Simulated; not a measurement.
# Ce2Cr2Ge5, r2SCAN: a self-consistent calculation at fixed positions

Program: an electronic-structure code (development build), plane waves with its own PAW datasets. The cell is a crystal's, with a point defect. It was generated, and needn't be a real material.

## Input

Lengths are in Å, energies in eV and positions fractional. Keys for the starting density, mixing and convergence are left out.

```yaml
crystal:
  lattice:
    - [6.16852, 0.060902, 0.034325]
    - [-3.031517, 5.290665, -0.016083]
    - [0.031937, 0.00116, 5.687741]
  atoms:
    - { symbol: Ce, position: [0.338039, 0.665433, 0.758312] }
    - { symbol: Ce, position: [0.676937, 0.334607, 0.241498] }
    - { symbol: Cr, position: [0.009396, 0.01941, 0.999724] }
    - { symbol: Cr, position: [0.993642, 0.974957, 0.501268] }
    - { symbol: Ge, position: [0.19788, 0.396585, 0.232637] }
    - { symbol: Ge, position: [0.604757, 0.81082, 0.253343] }
    - { symbol: Ge, position: [0.820951, 0.632094, 0.763184] }
    - { symbol: Ge, position: [0.193858, 0.79964, 0.250836] }
    - { symbol: Ge, position: [0.381586, 0.175199, 0.746995] }
kpoints:
  mp_grid: { grid: [4, 4, 3], shift: [0.0, 0.0, 0.0] }
magnetization:
  spin_polarized: false
scf:
  occupations: { method: tetrahedron }
  lower_state_search: standard
hamiltonian:
  pseudopotentials: { kind: paw }
  xc: r2scan
basis:
  ecutwfc: 500
```

## Result

- Free energy: -41460.5593 eV per cell, -4606.7288 eV per atom (its zero depends on the PAW datasets)
- Valence electrons: 122
- k-points at the start of the run: 26
- Spin: not polarised

Electrons near each atom are the smooth valence density's integral over a sphere (radii in Å: Ce 1.40, Cr 1.40, Ge 1.40). The spheres may overlap, only waves up to 11 Å⁻¹ are summed, and the values aren't ionic charges.

| Atom | Electrons |
|---|---|
| Ce 1 | 9.30 |
| Ce 2 | 9.29 |
| Cr 3 | 13.40 |
| Cr 4 | 13.40 |
| Ge 5 | 13.24 |
| Ge 6 | 13.19 |
| Ge 7 | 13.10 |
| Ge 8 | 13.22 |
| Ge 9 | 13.04 |

Long-wave Fourier components of the smooth valence density, as its integral over the cell times exp(-iG·r), in electrons:

| h k l | d, Å | Re | Im |
|---|---|---|---|
| 0 0 1 | 5.688 | 2.78 | -12.1 |
| 1 0 0 | 5.382 | 10.8 | -12.6 |
| 0 1 0 | 5.320 | 11.4 | 14.1 |
| 1 -1 0 | 5.291 | 21.0 | -7.50 |
| 1 0 1 | 3.929 | -4.33 | -3.76 |
| 1 -1 1 | 3.892 | 24.2 | 12.2 |
| 1 0 -1 | 3.890 | 5.89 | 1.10 |
| 0 1 1 | 3.886 | 2.58 | -4.27 |
| 0 1 -1 | 3.885 | -6.76 | -2.16 |
| 1 -1 -1 | 3.856 | -23.5 | -7.55 |
| 1 1 0 | 3.101 | 2.58 | 1.23 |
| 2 -1 0 | 3.084 | 23.3 | 2.27 |
| 1 -2 0 | 3.049 | 21.4 | 1.17 |
| 0 0 2 | 2.844 | -36.6 | -0.49 |

This state isn't known to be the ground state.
